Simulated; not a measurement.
# Y2Cl2O4H4, PBE: a self-consistent calculation at fixed positions

Program: an electronic-structure code (development build), plane waves with its own PAW datasets. The cell is a known structure type with other elements put in, at an estimated volume. It was generated, and needn't be a real material.

## Input

Lengths are in Å, energies in eV and positions fractional. Keys for the starting density, mixing and convergence are left out.

```yaml
crystal:
  lattice:
    - [6.166361, 0.0, 0.0]
    - [0.0, 3.85124, 0.0]
    - [-2.680905, 0.0, 6.222593]
  atoms:
    - { symbol: "Y", position: [0.31163, 0.25, 0.13384] }
    - { symbol: "Y", position: [0.68837, 0.75, 0.86616] }
    - { symbol: Cl, position: [0.2465, 0.75, 0.4404] }
    - { symbol: Cl, position: [0.7535, 0.25, 0.5596] }
    - { symbol: O, position: [0.0995, 0.75, 0.9196] }
    - { symbol: O, position: [0.9005, 0.25, 0.0804] }
    - { symbol: H, position: [0.1131, 0.75, 0.781] }
    - { symbol: H, position: [0.8869, 0.25, 0.219] }
    - { symbol: O, position: [0.5752, 0.75, 0.1665] }
    - { symbol: O, position: [0.4248, 0.25, 0.8335] }
    - { symbol: H, position: [0.7117, 0.75, 0.3033] }
    - { symbol: H, position: [0.2883, 0.25, 0.6967] }
kpoints:
  mp_grid: { grid: [3, 5, 3], shift: [0.0, 0.0, 0.0] }
magnetization:
  spin_polarized: false
scf:
  occupations: { method: cold, width: 0.0654 }
  lower_state_search: "off"
hamiltonian:
  pseudopotentials: { kind: paw }
  xc: pbe
basis:
  ecutwfc: 420
```

## Result

- Free energy: -12204.5309 eV per cell, -1017.0442 eV per atom (its zero depends on the PAW datasets)
- Energy extrapolated to zero smearing: -12204.5309 eV per cell
- Valence electrons: 64
- k-points at the start of the run: 15
- Spin: not polarised

Electrons near each atom are the smooth valence density's integral over a sphere (radii in Å: Y 1.40, Cl 1.28, O 0.95, H 0.66). The spheres may overlap, only waves up to 11 Å⁻¹ are summed, and the values aren't ionic charges.

| Atom | Electrons |
|---|---|
| Y 1 | 8.70 |
| Y 2 | 8.70 |
| Cl 3 | 6.24 |
| Cl 4 | 6.24 |
| O 5 | 5.85 |
| O 6 | 5.85 |
| H 7 | 1.03 |
| H 8 | 1.03 |
| O 9 | 5.85 |
| O 10 | 5.85 |
| H 11 | 1.03 |
| H 12 | 1.03 |

Long-wave Fourier components of the smooth valence density, as its integral over the cell times exp(-iG·r), in electrons:

| h k l | d, Å | Re | Im |
|---|---|---|---|
| 0 0 1 | 6.223 | 16.0 | 0.00 |
| 1 0 0 | 5.663 | -6.19 | 0.00 |
| 1 0 -1 | 5.380 | 4.49 | 0.00 |
| 1 0 1 | 3.547 | -3.49 | 0.00 |
| 1 0 -2 | 3.341 | 5.41 | 0.00 |
| 0 1 1 | 3.275 | -1.94 | 0.00 |
| 0 1 -1 | 3.275 | 1.94 | 0.00 |
| 1 1 0 | 3.185 | -1.72 | 0.00 |
| 1 -1 0 | 3.185 | 1.72 | 0.00 |
| 1 1 -1 | 3.132 | -1.81 | 0.00 |
| 1 -1 -1 | 3.132 | 1.81 | 0.00 |
| 0 0 2 | 3.111 | 2.85 | 0.00 |
| 2 0 -1 | 3.077 | 3.53 | 0.00 |
| 2 0 0 | 2.832 | -6.21 | 0.00 |

This state isn't known to be the ground state.
